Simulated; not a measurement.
# Ho2As2Cd2O2, PBE: a self-consistent calculation at fixed positions

Program: an electronic-structure code (development build), plane waves with its own PAW datasets. The cell is a known structure type with other elements put in, then strained and with its atoms displaced. It was generated, and needn't be a real material.

## Input

Lengths are in Å, energies in eV and positions fractional. Keys for the starting density, mixing and convergence are left out.

```yaml
crystal:
  lattice:
    - [4.130557, 0.228216, 0.065958]
    - [0.228216, 4.122528, -0.0913]
    - [0.144353, -0.199815, 9.141594]
  atoms:
    - { symbol: Ho, position: [0.222096, 0.233629, 0.121256] }
    - { symbol: Ho, position: [0.748096, 0.789905, 0.892605] }
    - { symbol: As, position: [0.2662, 0.256246, 0.684748] }
    - { symbol: As, position: [0.729495, 0.74031, 0.325656] }
    - { symbol: Cd, position: [0.730891, 0.254082, 0.49659] }
    - { symbol: Cd, position: [0.219595, 0.748839, 0.502229] }
    - { symbol: O, position: [0.769147, 0.241171, 0.996205] }
    - { symbol: O, position: [0.211814, 0.741083, 0.003048] }
kpoints:
  mp_grid: { grid: [5, 5, 2], shift: [0.0, 0.0, 0.0] }
magnetization:
  spin_polarized: false
scf:
  occupations: { method: gaussian, width: 0.0121 }
  lower_state_search: "off"
hamiltonian:
  pseudopotentials: { kind: paw }
  xc: pbe
total_charge: 1
basis:
  ecutwfc: 420
```

## Result

- Free energy: -50007.2538 eV per cell, -6250.9067 eV per atom (its zero depends on the PAW datasets)
- Energy extrapolated to zero smearing: -50007.2517 eV per cell
- Valence electrons: 123
- k-points at the start of the run: 26
- Spin: not polarised

Electrons near each atom are the smooth valence density's integral over a sphere (radii in Å: Ho 1.40, As 1.40, Cd 1.40, O 0.95). The spheres may overlap, only waves up to 11 Å⁻¹ are summed, and the values aren't ionic charges.

| Atom | Electrons |
|---|---|
| Ho 1 | 18.86 |
| Ho 2 | 18.99 |
| As 3 | 13.96 |
| As 4 | 14.06 |
| Cd 5 | 18.95 |
| Cd 6 | 18.93 |
| O 7 | 5.64 |
| O 8 | 5.61 |

Long-wave Fourier components of the smooth valence density, as its integral over the cell times exp(-iG·r), in electrons:

| h k l | d, Å | Re | Im |
|---|---|---|---|
| 0 0 1 | 9.131 | -8.77 | -1.00 |
| 0 0 2 | 4.565 | 32.7 | 0.93 |
| 1 0 0 | 4.110 | 2.88 | 0.51 |
| 0 1 0 | 4.100 | 3.90 | -0.40 |
| 0 1 -1 | 3.808 | 4.71 | -1.65 |
| 1 0 1 | 3.798 | 4.49 | -1.34 |
| 1 0 -1 | 3.699 | 2.90 | 1.98 |
| 0 1 1 | 3.677 | 5.52 | 1.40 |
| 0 1 -2 | 3.124 | 42.5 | 1.63 |
| 1 0 2 | 3.110 | -40.1 | 0.62 |
| 1 1 0 | 3.079 | -10.7 | 4.01 |
| 0 0 3 | 3.044 | -13.4 | -0.19 |
| 1 0 -2 | 3.002 | 47.4 | 6.58 |
| 0 1 2 | 2.982 | -39.3 | 4.93 |

This state isn't known to be the ground state.
